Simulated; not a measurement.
# Ba4Si4N7, a composed functional: a self-consistent calculation at fixed positions

Program: an electronic-structure code (development build), plane waves with its own PAW datasets. The cell is a crystal's, with a point defect. It was generated, and needn't be a real material.

## Input

Lengths are in Å, energies in eV and positions fractional. Keys for the starting density, mixing and convergence are left out.

```yaml
crystal:
  lattice:
    - [5.809972, -0.030258, -0.057511]
    - [2.935653, -5.875976, 0.00812]
    - [0.077834, 0.049242, -7.810644]
  atoms:
    - { symbol: Ba, position: [0.335292, 0.325792, 0.936186] }
    - { symbol: Ba, position: [0.161741, 0.673997, 0.434156] }
    - { symbol: Ba, position: [0.667163, 0.668339, 0.063373] }
    - { symbol: Ba, position: [0.84174, 0.321153, 0.567298] }
    - { symbol: Si, position: [0.05501, 0.892235, 0.863064] }
    - { symbol: Si, position: [0.447171, 0.101071, 0.359813] }
    - { symbol: Si, position: [0.949375, 0.098596, 0.135722] }
    - { symbol: Si, position: [0.549488, 0.900454, 0.637377] }
    - { symbol: "N", position: [0.39924, 0.201164, 0.578865] }
    - { symbol: "N", position: [0.600334, 0.791889, 0.413527] }
    - { symbol: "N", position: [0.901835, 0.20352, 0.916031] }
    - { symbol: "N", position: [0.343411, 0.805747, 0.74958] }
    - { symbol: "N", position: [0.153898, 0.192449, 0.248741] }
    - { symbol: "N", position: [0.653705, 0.194672, 0.249599] }
    - { symbol: "N", position: [0.833578, 0.810781, 0.752799] }
kpoints:
  mp_grid: { grid: [4, 3, 3], shift: [0.0, 0.5, 0.5] }
magnetization:
  spin_polarized: false
scf:
  occupations: { method: fermi_dirac }
  lower_state_search: "off"
hamiltonian:
  pseudopotentials: { kind: paw }
  xc: { exchange: { slater: 0.61, rpbe: 0.39 }, correlation: vwn5 }
basis:
  ecutwfc: 420
```

## Result

- Free energy: -28686.9909 eV per cell, -1912.4661 eV per atom (its zero depends on the PAW datasets)
- Energy extrapolated to zero smearing: -28686.9296 eV per cell
- Valence electrons: 91
- k-points at the start of the run: 19
- Spin: not polarised

Electrons near each atom are the smooth valence density's integral over a sphere (radii in Å: Ba 1.40, Si 1.40, N 1.02). The spheres may overlap, only waves up to 11 Å⁻¹ are summed, and the values aren't ionic charges.

| Atom | Electrons |
|---|---|
| Ba 1 | 7.40 |
| Ba 2 | 7.38 |
| Ba 3 | 7.39 |
| Ba 4 | 7.38 |
| Si 5 | 4.62 |
| Si 6 | 5.13 |
| Si 7 | 4.68 |
| Si 8 | 5.13 |
| N 9 | 5.01 |
| N 10 | 4.96 |
| N 11 | 4.96 |
| N 12 | 5.03 |
| N 13 | 4.99 |
| N 14 | 5.01 |
| N 15 | 5.00 |

Long-wave Fourier components of the smooth valence density, as its integral over the cell times exp(-iG·r), in electrons:

| h k l | d, Å | Re | Im |
|---|---|---|---|
| 0 0 1 | 7.809 | -3.83 | 2.30 |
| 0 1 0 | 5.860 | 6.21 | -4.51 |
| 1 1 0 | 5.227 | -3.66 | -3.01 |
| 1 0 0 | 5.183 | -3.35 | 2.55 |
| 0 1 -1 | 4.716 | 4.38 | -4.25 |
| 0 1 1 | 4.659 | -6.95 | -2.74 |
| 1 1 1 | 4.369 | 2.16 | -0.53 |
| 1 0 1 | 4.366 | 4.65 | 4.00 |
| 1 1 -1 | 4.319 | 4.36 | -3.72 |
| 1 0 -1 | 4.272 | 2.48 | 0.63 |
| 0 0 2 | 3.905 | 2.44 | 3.83 |
| 0 1 -2 | 3.269 | -5.69 | -2.66 |
| 1 2 0 | 3.258 | 1.36 | -3.15 |
| 0 1 2 | 3.230 | -12.8 | -1.22 |

This state isn't known to be the ground state.
